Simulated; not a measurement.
# ThSb, LDA: a self-consistent calculation at fixed positions

Program: an electronic-structure code (development build), plane waves with its own PAW datasets. The cell is a known structure type with other elements put in, then strained and with its atoms displaced. It was generated, and needn't be a real material.

## Input

Lengths are in Å, energies in eV and positions fractional. Keys for the starting density, mixing and convergence are left out.

```yaml
crystal:
  lattice:
    - [0.00362, 3.107353, 3.116872]
    - [3.105302, -0.01136, 3.131851]
    - [3.108565, 3.125596, -0.014623]
  atoms:
    - { symbol: Th, position: [0.980047, 0.042797, 0.014665] }
    - { symbol: Sb, position: [0.501029, 0.461791, 0.628884] }
kpoints:
  mp_grid: { grid: [5, 5, 5], shift: [0.0, 0.5, 0.0] }
magnetization:
  spin_polarized: false
scf:
  occupations: { method: fermi_dirac }
  lower_state_search: "off"
hamiltonian:
  pseudopotentials: { kind: paw }
  xc: lda
basis:
  ecutwfc: 420
```

## Result

- Free energy: -19209.0611 eV per cell, -9604.5306 eV per atom (its zero depends on the PAW datasets)
- Energy extrapolated to zero smearing: -19209.0313 eV per cell
- Valence electrons: 27
- k-points at the start of the run: 63
- Spin: not polarised

Electrons near each atom are the smooth valence density's integral over a sphere (radii in Å: Th 1.40, Sb 1.40). The spheres may overlap, only waves up to 11 Å⁻¹ are summed, and the values aren't ionic charges.

| Atom | Electrons |
|---|---|
| Th 1 | 8.63 |
| Sb 2 | 13.53 |

Long-wave Fourier components of the smooth valence density, as its integral over the cell times exp(-iG·r), in electrons:

| h k l | d, Å | Re | Im |
|---|---|---|---|
| 0 0 1 | 3.616 | -1.83 | 7.02 |
| 0 1 0 | 3.611 | -4.92 | -3.89 |
| 1 1 1 | 3.594 | -3.51 | 4.39 |
| 1 0 0 | 3.588 | -5.08 | 0.73 |
| 1 1 0 | 3.132 | 13.1 | 1.55 |
| 1 0 1 | 3.122 | 10.4 | -6.56 |
| 0 1 1 | 3.105 | 11.5 | -6.38 |
| 0 1 -1 | 2.221 | 4.91 | 5.44 |
| 1 2 1 | 2.205 | 7.63 | -2.96 |
| 1 0 -1 | 2.205 | 6.16 | 5.08 |
| 1 1 2 | 2.204 | 2.72 | -6.94 |
| 2 1 1 | 2.201 | 7.00 | -3.76 |
| 1 -1 0 | 2.199 | 7.77 | -0.98 |
| 1 1 -1 | 1.892 | -1.89 | -4.75 |

This state isn't known to be the ground state.
